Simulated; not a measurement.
# N4P2Eu2, r2SCAN +U: a self-consistent calculation at fixed positions

Program: an electronic-structure code (development build), plane waves with its own PAW datasets. The cell is a known structure type with other elements put in, at an estimated volume. It was generated, and needn't be a real material.

## Input

Lengths are in Å, energies in eV and positions fractional. Keys for the starting density, mixing and convergence are left out.

```yaml
crystal:
  lattice:
    - [0.0, 5.20478951, 0.0]
    - [5.20478951, 0.0, 0.0]
    - [2.60239425, 2.60239425, -4.04892753]
  atoms:
    - { symbol: "N", position: [0.375, 0.2949, 0.75] }
    - { symbol: "N", position: [0.7051, 0.125, 0.25] }
    - { symbol: "N", position: [0.875, 0.9551, 0.75] }
    - { symbol: "N", position: [0.0449, 0.625, 0.25] }
    - { symbol: P, position: [0.0, 0.0, 0.0] }
    - { symbol: P, position: [0.75, 0.25, 0.5] }
    - { symbol: Eu, position: [0.5, 0.5, 0.0] }
    - { symbol: Eu, position: [0.25, 0.75, 0.5] }
kpoints:
  mp_grid: { grid: [4, 4, 5], shift: [0.5, 0.5, 0.5] }
magnetization:
  spin_polarized: true
scf:
  occupations: { method: fermi_dirac }
hamiltonian:
  pseudopotentials: { kind: paw }
  xc: r2scan
  hubbard:
    projectors: all-electron-ortho-atomic
    sites: [{ species: Eu, l: f, u_eff: 7.12 }]
total_charge: -1
basis:
  ecutwfc: 500
```

## Result

- Free energy: -20604.6685 eV per cell, -2575.5836 eV per atom (its zero depends on the PAW datasets)
- Energy extrapolated to zero smearing: -20604.6065 eV per cell
- Valence electrons: 65
- k-points at the start of the run: 26
- Spin: collinear
- Total spin moment of the cell: about 15.7 μB

Electrons near each atom are the smooth valence density's integral over a sphere (radii in Å: N 1.02, P 1.39, Eu 1.40). The spheres may overlap, only waves up to 11 Å⁻¹ are summed, and the values aren't ionic charges. The spin moments are the program's own, from other spheres that don't overlap.

| Atom | Electrons | Spin moment, μB |
|---|---|---|
| N 1 | 5.03 | 0.06 |
| N 2 | 5.03 | 0.05 |
| N 3 | 5.03 | 0.05 |
| N 4 | 5.03 | 0.06 |
| P 5 | 5.63 | 0.12 |
| P 6 | 5.63 | 0.12 |
| Eu 7 | 15.28 | 6.78 |
| Eu 8 | 15.28 | 6.78 |

Long-wave Fourier components of the smooth valence density, as its integral over the cell times exp(-iG·r), in electrons:

| h k l | d, Å | Re | Im |
|---|---|---|---|
| 0 1 0 | 4.378 | -6.90 | 6.90 |
| 0 1 1 | 4.378 | -6.90 | -6.90 |
| 1 0 0 | 4.378 | -6.90 | -6.90 |
| 1 0 1 | 4.378 | -6.90 | 6.90 |
| 1 1 0 | 2.723 | 20.6 | 11.2 |
| 1 1 2 | 2.723 | 20.6 | -11.2 |
| 1 -1 1 | 2.723 | 20.6 | 11.2 |
| 1 -1 -1 | 2.723 | 20.6 | -11.2 |
| 0 2 1 | 2.602 | 10.0 | 0.00 |
| 2 0 1 | 2.602 | 10.0 | 0.00 |
| 1 0 -1 | 2.396 | -8.93 | 8.93 |
| 0 1 2 | 2.396 | -8.93 | 8.93 |
| 0 1 -1 | 2.396 | -8.93 | -8.93 |
| 1 0 2 | 2.396 | -8.93 | -8.93 |

This state isn't known to be the ground state.
